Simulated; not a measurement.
# Te10Hf2, PBE with spin-orbit coupling: a self-consistent calculation at fixed positions

Program: an electronic-structure code (development build), plane waves with its own PAW datasets. The cell is strained, with displaced atoms. It was generated, and needn't be a real material.

## Input

Lengths are in Å, energies in eV and positions fractional. Keys for the starting density, mixing and convergence are left out.

```yaml
crystal:
  lattice:
    - [4.091828, 0.040245, 0.041029]
    - [1.972539, -7.425278, -0.015187]
    - [-0.141743, -0.067649, -13.467407]
  atoms:
    - { symbol: Te, position: [0.659672, 0.658238, 0.748874] }
    - { symbol: Te, position: [0.346523, 0.347626, 0.245247] }
    - { symbol: Te, position: [0.199118, 0.589615, 0.565985] }
    - { symbol: Te, position: [0.79736, 0.438373, 0.058304] }
    - { symbol: Te, position: [0.809875, 0.421289, 0.4391] }
    - { symbol: Te, position: [0.216635, 0.589004, 0.939919] }
    - { symbol: Hf, position: [0.334597, 0.350296, 0.752279] }
    - { symbol: Hf, position: [0.700434, 0.632533, 0.251712] }
    - { symbol: Te, position: [0.943663, 0.145031, 0.848593] }
    - { symbol: Te, position: [0.067358, 0.897302, 0.357298] }
    - { symbol: Te, position: [0.060823, 0.864895, 0.14705] }
    - { symbol: Te, position: [0.923736, 0.14106, 0.652951] }
kpoints:
  mp_grid: { grid: [5, 3, 2], shift: [0.5, 0.0, 0.5] }
magnetization:
  noncollinear: true
  spin_orbit: true
scf:
  occupations: { method: gaussian, width: 0.0551 }
hamiltonian:
  pseudopotentials: { kind: paw_fr }
  xc: pbe
basis:
  ecutwfc: 420
```

## Result

- Free energy: -101311.3297 eV per cell, -8442.6108 eV per atom (its zero depends on the PAW datasets)
- Energy extrapolated to zero smearing: -101311.3297 eV per cell
- Valence electrons: 212
- k-points at the start of the run: 15
- Spin: spinor wavefunctions, with every site's spin moment under 0.01 μB

Electrons near each atom are the smooth valence density's integral over a sphere (radii in Å: Te 1.40, Hf 1.40). The spheres may overlap, only waves up to 11 Å⁻¹ are summed, and the values aren't ionic charges.

| Atom | Electrons |
|---|---|
| Te 1 | 14.08 |
| Te 2 | 14.10 |
| Te 3 | 14.02 |
| Te 4 | 14.09 |
| Te 5 | 14.05 |
| Te 6 | 14.07 |
| Hf 7 | 23.91 |
| Hf 8 | 23.81 |
| Te 9 | 14.22 |
| Te 10 | 14.03 |
| Te 11 | 14.08 |
| Te 12 | 14.19 |

Long-wave Fourier components of the smooth valence density, as its integral over the cell times exp(-iG·r), in electrons:

| h k l | d, Å | Re | Im |
|---|---|---|---|
| 0 0 1 | 13.465 | 0.53 | 1.44 |
| 0 1 0 | 7.444 | -57.8 | -1.33 |
| 0 0 2 | 6.732 | -51.5 | 0.04 |
| 0 1 1 | 6.541 | 33.3 | 1.82 |
| 0 1 -1 | 6.489 | -38.3 | 0.70 |
| 0 1 2 | 5.017 | 3.01 | 7.39 |
| 0 1 -2 | 4.970 | -3.01 | 2.99 |
| 0 0 3 | 4.488 | 0.43 | -2.67 |
| 1 0 0 | 3.964 | 26.4 | 1.87 |
| 1 1 0 | 3.925 | 23.7 | -2.46 |
| 0 1 3 | 3.860 | -20.7 | -2.82 |
| 0 1 -3 | 3.828 | 21.3 | 5.48 |
| 1 0 -1 | 3.826 | -20.6 | 2.35 |
| 1 1 -1 | 3.785 | 16.1 | -1.35 |

This state isn't known to be the ground state.
